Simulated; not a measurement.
# NZr2Sb3, PBE: a self-consistent calculation at fixed positions

Program: an electronic-structure code (development build), plane waves with its own PAW datasets. The cell is a known structure type with other elements put in, at an estimated volume. It was generated, and needn't be a real material.

## Input

Lengths are in Å, energies in eV and positions fractional. Keys for the starting density, mixing and convergence are left out.

```yaml
crystal:
  lattice:
    - [3.892064, 0.0, 0.0]
    - [0.0, 3.892064, 0.0]
    - [0.0, 0.0, 8.590414]
  atoms:
    - { symbol: "N", position: [0.0, 0.0, 0.0] }
    - { symbol: Zr, position: [0.0, 0.5, 0.7365] }
    - { symbol: Zr, position: [0.5, 0.0, 0.2635] }
    - { symbol: Sb, position: [0.5, 0.5, 0.0] }
    - { symbol: Sb, position: [0.0, 0.5, 0.3835] }
    - { symbol: Sb, position: [0.5, 0.0, 0.6165] }
kpoints:
  mp_grid: { grid: [5, 5, 2], shift: [0.5, 0.5, 0.5] }
magnetization:
  spin_polarized: false
scf:
  occupations: { method: gaussian, width: 0.0904 }
  lower_state_search: "off"
hamiltonian:
  pseudopotentials: { kind: paw }
  xc: pbe
basis:
  ecutwfc: 420
```

## Result

- Free energy: -28205.9543 eV per cell, -4700.9924 eV per atom (its zero depends on the PAW datasets)
- Energy extrapolated to zero smearing: -28205.9540 eV per cell
- Valence electrons: 74
- k-points at the start of the run: 6
- Spin: not polarised

Electrons near each atom are the smooth valence density's integral over a sphere (radii in Å: N 1.02, Zr 1.40, Sb 1.40). The spheres may overlap, only waves up to 11 Å⁻¹ are summed, and the values aren't ionic charges.

| Atom | Electrons |
|---|---|
| N 1 | 4.36 |
| Zr 2 | 9.99 |
| Zr 3 | 9.99 |
| Sb 4 | 13.04 |
| Sb 5 | 13.27 |
| Sb 6 | 13.27 |

Long-wave Fourier components of the smooth valence density, as its integral over the cell times exp(-iG·r), in electrons:

| h k l | d, Å | Re | Im |
|---|---|---|---|
| 0 0 1 | 8.590 | -3.86 | 0.00 |
| 0 0 2 | 4.295 | 1.61 | 0.00 |
| 0 1 0 | 3.892 | -6.68 | 0.00 |
| 1 0 0 | 3.892 | -6.68 | 0.00 |
| 0 1 1 | 3.545 | -6.24 | -0.43 |
| 0 1 -1 | 3.545 | -6.24 | 0.43 |
| 1 0 1 | 3.545 | -6.24 | 0.43 |
| 1 0 -1 | 3.545 | -6.24 | -0.43 |
| 0 1 2 | 2.884 | -5.26 | -15.1 |
| 0 1 -2 | 2.884 | -5.26 | 15.1 |
| 1 0 2 | 2.884 | -5.26 | 15.1 |
| 1 0 -2 | 2.884 | -5.26 | -15.1 |
| 0 0 3 | 2.864 | 24.6 | 0.00 |
| 1 1 0 | 2.752 | -15.6 | 0.00 |

This state isn't known to be the ground state.
